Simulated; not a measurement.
# Ru4Tb2, PBEsol: a self-consistent calculation at fixed positions

Program: an electronic-structure code (development build), plane waves with its own PAW datasets. The cell is a known structure type with other elements put in, at an estimated volume. It was generated, and needn't be a real material.

## Input

Lengths are in Å, energies in eV and positions fractional. Keys for the starting density, mixing and convergence are left out.

```yaml
crystal:
  lattice:
    - [0.0, 3.780328, 3.780328]
    - [3.780328, 0.0, 3.780328]
    - [3.780328, 3.780328, 0.0]
  atoms:
    - { symbol: Ru, position: [0.625, 0.625, 0.625] }
    - { symbol: Ru, position: [0.125, 0.625, 0.625] }
    - { symbol: Ru, position: [0.625, 0.625, 0.125] }
    - { symbol: Ru, position: [0.625, 0.125, 0.625] }
    - { symbol: Tb, position: [0.0, 0.0, 0.0] }
    - { symbol: Tb, position: [0.25, 0.25, 0.25] }
kpoints:
  mp_grid: { grid: [4, 4, 4], shift: [0.0, 0.0, 0.0] }
magnetization:
  spin_polarized: false
scf:
  occupations: { method: fermi_dirac, width: 0.0458 }
  lower_state_search: "off"
hamiltonian:
  pseudopotentials: { kind: paw }
  xc: pbesol
basis:
  ecutwfc: 420
```

## Result

- Free energy: -42930.8037 eV per cell, -7155.1339 eV per atom (its zero depends on the PAW datasets)
- Energy extrapolated to zero smearing: -42930.5616 eV per cell
- Valence electrons: 102
- k-points at the start of the run: 8
- Spin: not polarised

Electrons near each atom are the smooth valence density's integral over a sphere (radii in Å: Ru 1.40, Tb 1.40). The spheres may overlap, only waves up to 11 Å⁻¹ are summed, and the values aren't ionic charges.

| Atom | Electrons |
|---|---|
| Ru 1 | 15.21 |
| Ru 2 | 15.21 |
| Ru 3 | 15.21 |
| Ru 4 | 15.21 |
| Tb 5 | 16.97 |
| Tb 6 | 16.97 |

Long-wave Fourier components of the smooth valence density, as the integral over the cell of the density times exp(-iG·r), in electrons:

| h k l | d, Å | Re | Im |
|---|---|---|---|
| 1 1 1 | 4.365 | -2.95 | -2.95 |
| 0 1 0 | 4.365 | -2.95 | 2.95 |
| 1 0 0 | 4.365 | -2.95 | 2.95 |
| 0 0 1 | 4.365 | -2.95 | 2.95 |
| 1 1 2 | 2.673 | 21.0 | 0.00 |
| 1 -1 0 | 2.673 | 21.0 | 0.00 |
| 0 1 -1 | 2.673 | 21.0 | 0.00 |
| 1 0 -1 | 2.673 | 21.0 | 0.00 |
| 1 2 1 | 2.673 | 21.0 | 0.00 |
| 2 1 1 | 2.673 | 21.0 | 0.00 |
| 0 1 2 | 2.280 | 19.0 | 19.0 |
| 0 2 1 | 2.280 | 19.0 | 19.0 |
| 1 0 2 | 2.280 | 19.0 | 19.0 |
| 1 2 0 | 2.280 | 19.0 | 19.0 |

This state isn't known to be the ground state. Spin polarisation was switched off, and a magnetic state may lie much lower.
